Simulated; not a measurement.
# Pb2Se2O6, r2SCAN: a self-consistent calculation at fixed positions

Program: an electronic-structure code (development build), plane waves with its own PAW datasets. The cell is strained, with displaced atoms. It was generated, and needn't be a real material.

## Input

Lengths are in Å, energies in eV and positions fractional. Keys for the starting density, mixing and convergence are left out.

```yaml
crystal:
  lattice:
    - [4.576747, -0.115584, -0.06696]
    - [-0.140259, 5.5009, 0.072363]
    - [-1.996827, 0.131522, 6.427836]
  atoms:
    - { symbol: Pb, position: [0.635456, 0.259239, 0.297661] }
    - { symbol: Pb, position: [0.367013, 0.752591, 0.699293] }
    - { symbol: Se, position: [0.0973, 0.749484, 0.164229] }
    - { symbol: Se, position: [0.914442, 0.249335, 0.840956] }
    - { symbol: O, position: [0.707485, 0.75382, 0.134908] }
    - { symbol: O, position: [0.29978, 0.253009, 0.874855] }
    - { symbol: O, position: [0.196728, 0.50752, 0.335013] }
    - { symbol: O, position: [0.792997, 0.010779, 0.657002] }
    - { symbol: O, position: [0.799558, 0.490364, 0.66041] }
    - { symbol: O, position: [0.211482, 0.97799, 0.336251] }
kpoints:
  mp_grid: { grid: [4, 4, 3], shift: [0.5, 0.5, 0.0] }
magnetization:
  spin_polarized: false
scf:
  occupations: { method: fermi_dirac }
  lower_state_search: "off"
hamiltonian:
  pseudopotentials: { kind: paw }
  xc: r2scan
basis:
  ecutwfc: 500
```

## Result

- Free energy: -38204.7584 eV per cell, -3820.4758 eV per atom (its zero depends on the PAW datasets)
- Energy extrapolated to zero smearing: -38204.7584 eV per cell
- Valence electrons: 96
- k-points at the start of the run: 24
- Spin: not polarised

Electrons near each atom are the smooth valence density's integral over a sphere (radii in Å: Pb 1.40, Se 1.40, O 0.95). The spheres may overlap, only waves up to 11 Å⁻¹ are summed, and the values aren't ionic charges.

| Atom | Electrons |
|---|---|
| Pb 1 | 11.73 |
| Pb 2 | 11.74 |
| Se 3 | 16.72 |
| Se 4 | 16.39 |
| O 5 | 5.70 |
| O 6 | 5.72 |
| O 7 | 5.75 |
| O 8 | 5.69 |
| O 9 | 5.71 |
| O 10 | 5.78 |

Long-wave Fourier components of the smooth valence density, as the integral over the cell of the density times exp(-iG·r), in electrons:

| h k l | d, Å | Re | Im |
|---|---|---|---|
| 0 0 1 | 6.396 | 3.68 | -0.77 |
| 0 1 0 | 5.494 | -0.47 | 0.36 |
| 1 0 0 | 4.348 | 11.2 | -0.59 |
| 1 0 -1 | 4.261 | 17.3 | -0.65 |
| 0 1 1 | 4.221 | 11.9 | -0.28 |
| 0 1 -1 | 4.117 | -11.8 | -1.44 |
| 1 -1 0 | 3.479 | -17.8 | 0.04 |
| 1 -1 -1 | 3.463 | 30.2 | -0.27 |
| 1 1 0 | 3.344 | 16.5 | -0.52 |
| 1 1 -1 | 3.279 | -28.0 | 0.92 |
| 0 0 2 | 3.198 | -31.4 | -0.20 |
| 1 0 1 | 3.169 | 0.71 | -0.49 |
| 1 0 -2 | 3.070 | -9.07 | -0.09 |
| 0 1 2 | 2.795 | 34.0 | -1.58 |

This state isn't known to be the ground state.
